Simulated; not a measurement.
# VN, PBE: a self-consistent calculation at fixed positions

Program: an electronic-structure code (development build), plane waves with its own PAW datasets. The cell is a known structure type with other elements put in, at an estimated volume. It was generated, and needn't be a real material.

## Input

Lengths are in Å, energies in eV and positions fractional. Keys for the starting density, mixing and convergence are left out.

```yaml
crystal:
  lattice:
    - [0.0, 2.11496743, 2.11496743]
    - [2.11496743, 0.0, 2.11496743]
    - [2.11496743, 2.11496743, 0.0]
  atoms:
    - { symbol: V, position: [0.0, 0.0, 0.0], spin: 2.0 }
    - { symbol: "N", position: [0.5, 0.5, 0.5] }
kpoints:
  mp_grid: { grid: [7, 7, 7], shift: [0.0, 0.0, 0.0] }
magnetization:
  spin_polarized: true
scf:
  occupations: { method: gaussian, width: 0.0926 }
hamiltonian:
  pseudopotentials: { kind: paw }
  xc: pbe
basis:
  ecutwfc: 420
```

## Result

- Free energy: -3298.2533 eV per cell, -1649.1267 eV per atom (its zero depends on the PAW datasets)
- Energy extrapolated to zero smearing: -3298.2509 eV per cell
- Valence electrons: 18
- k-points at the start of the run: 20
- Spin: collinear, with every site's spin moment under 0.01 μB

Electrons near each atom are the smooth valence density's integral over a sphere (radii in Å: V 1.40, N 1.02). The spheres may overlap, only waves up to 11 Å⁻¹ are summed, and the values aren't ionic charges.

| Atom | Electrons |
|---|---|
| V 1 | 12.72 |
| N 2 | 4.97 |

Long-wave Fourier components of the smooth valence density, as its integral over the cell times exp(-iG·r), in electrons:

| h k l | d, Å | Re | Im |
|---|---|---|---|
| 0 0 1 | 2.442 | 4.24 | 0.00 |
| 0 1 0 | 2.442 | 4.24 | 0.00 |
| 1 0 0 | 2.442 | 4.24 | 0.00 |
| 1 1 1 | 2.442 | 4.24 | 0.00 |
| 0 1 1 | 2.115 | 8.32 | 0.00 |
| 1 0 1 | 2.115 | 8.32 | 0.00 |
| 1 1 0 | 2.115 | 8.32 | 0.00 |
| 0 1 -1 | 1.496 | 4.72 | 0.00 |
| 1 0 -1 | 1.496 | 4.72 | 0.00 |
| 1 1 2 | 1.496 | 4.72 | 0.00 |
| 1 -1 0 | 1.496 | 4.72 | 0.00 |
| 1 2 1 | 1.496 | 4.72 | 0.00 |
| 2 1 1 | 1.496 | 4.72 | 0.00 |
| 0 1 2 | 1.275 | 2.07 | 0.00 |

This state isn't known to be the ground state.
